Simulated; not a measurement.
# O6Ho2H6, PBE: a self-consistent calculation at fixed positions

Program: an electronic-structure code (development build), plane waves with its own PAW datasets. The cell is strained, with displaced atoms. It was generated, and needn't be a real material.

## Input

Lengths are in Å, energies in eV and positions fractional. Keys for the starting density, mixing and convergence are left out.

```yaml
crystal:
  lattice:
    - [6.322861, -0.142067, -0.083184]
    - [-3.284464, 5.517185, -0.09935]
    - [-0.047168, -0.092281, 3.736948]
  atoms:
    - { symbol: O, position: [0.401619, 0.311149, 0.251155] }
    - { symbol: O, position: [0.087079, 0.399893, 0.756115] }
    - { symbol: O, position: [0.686134, 0.07952, 0.247607] }
    - { symbol: O, position: [0.609008, 0.693152, 0.765489] }
    - { symbol: O, position: [0.914026, 0.613663, 0.244113] }
    - { symbol: O, position: [0.311708, 0.917604, 0.747597] }
    - { symbol: Ho, position: [0.331692, 0.664088, 0.256321] }
    - { symbol: Ho, position: [0.671787, 0.339079, 0.749795] }
    - { symbol: H, position: [0.274008, 0.142626, 0.247069] }
    - { symbol: H, position: [0.150881, 0.284453, 0.763275] }
    - { symbol: H, position: [0.853046, 0.122712, 0.249567] }
    - { symbol: H, position: [0.721038, 0.866785, 0.764981] }
    - { symbol: H, position: [0.86059, 0.731115, 0.238225] }
    - { symbol: H, position: [0.14898, 0.860712, 0.740821] }
kpoints:
  mp_grid: { grid: [4, 4, 5], shift: [0.5, 0.0, 0.0] }
magnetization:
  spin_polarized: false
scf:
  occupations: { method: fermi_dirac }
  lower_state_search: "off"
hamiltonian:
  pseudopotentials: { kind: paw }
  xc: pbe
basis:
  ecutwfc: 420
```

## Result

- Free energy: -26142.5448 eV per cell, -1867.3246 eV per atom (its zero depends on the PAW datasets)
- Energy extrapolated to zero smearing: -26141.8046 eV per cell
- Valence electrons: 84
- k-points at the start of the run: 40
- Spin: not polarised

Electrons near each atom are the smooth valence density's integral over a sphere (radii in Å: O 0.95, Ho 1.40, H 0.66). The spheres may overlap, only waves up to 11 Å⁻¹ are summed, and the values aren't ionic charges.

| Atom | Electrons |
|---|---|
| O 1 | 5.85 |
| O 2 | 5.80 |
| O 3 | 5.86 |
| O 4 | 5.84 |
| O 5 | 5.83 |
| O 6 | 5.91 |
| Ho 7 | 18.77 |
| Ho 8 | 18.76 |
| H 9 | 1.12 |
| H 10 | 0.94 |
| H 11 | 1.14 |
| H 12 | 1.10 |
| H 13 | 1.03 |
| H 14 | 1.29 |

Long-wave Fourier components of the smooth valence density, as its integral over the cell times exp(-iG·r), in electrons:

| h k l | d, Å | Re | Im |
|---|---|---|---|
| 1 -1 0 | 5.574 | -19.2 | -0.25 |
| 0 1 0 | 5.437 | -19.8 | 0.76 |
| 1 0 0 | 5.356 | -19.2 | 0.37 |
| 0 0 1 | 3.732 | 0.34 | -0.01 |
| 1 -2 0 | 3.208 | 16.7 | 0.22 |
| 2 -1 0 | 3.158 | 16.9 | 0.20 |
| 0 1 -1 | 3.154 | -15.8 | 0.39 |
| 1 0 -1 | 3.134 | 16.1 | 0.51 |
| 1 -1 1 | 3.104 | 16.3 | -0.48 |
| 1 -1 -1 | 3.098 | -15.0 | 0.36 |
| 1 1 0 | 3.083 | 16.0 | 0.12 |
| 0 1 1 | 3.006 | 15.1 | -0.49 |
| 1 0 1 | 2.994 | -15.1 | 1.37 |
| 2 -2 0 | 2.787 | -14.9 | -0.56 |

This state isn't known to be the ground state.
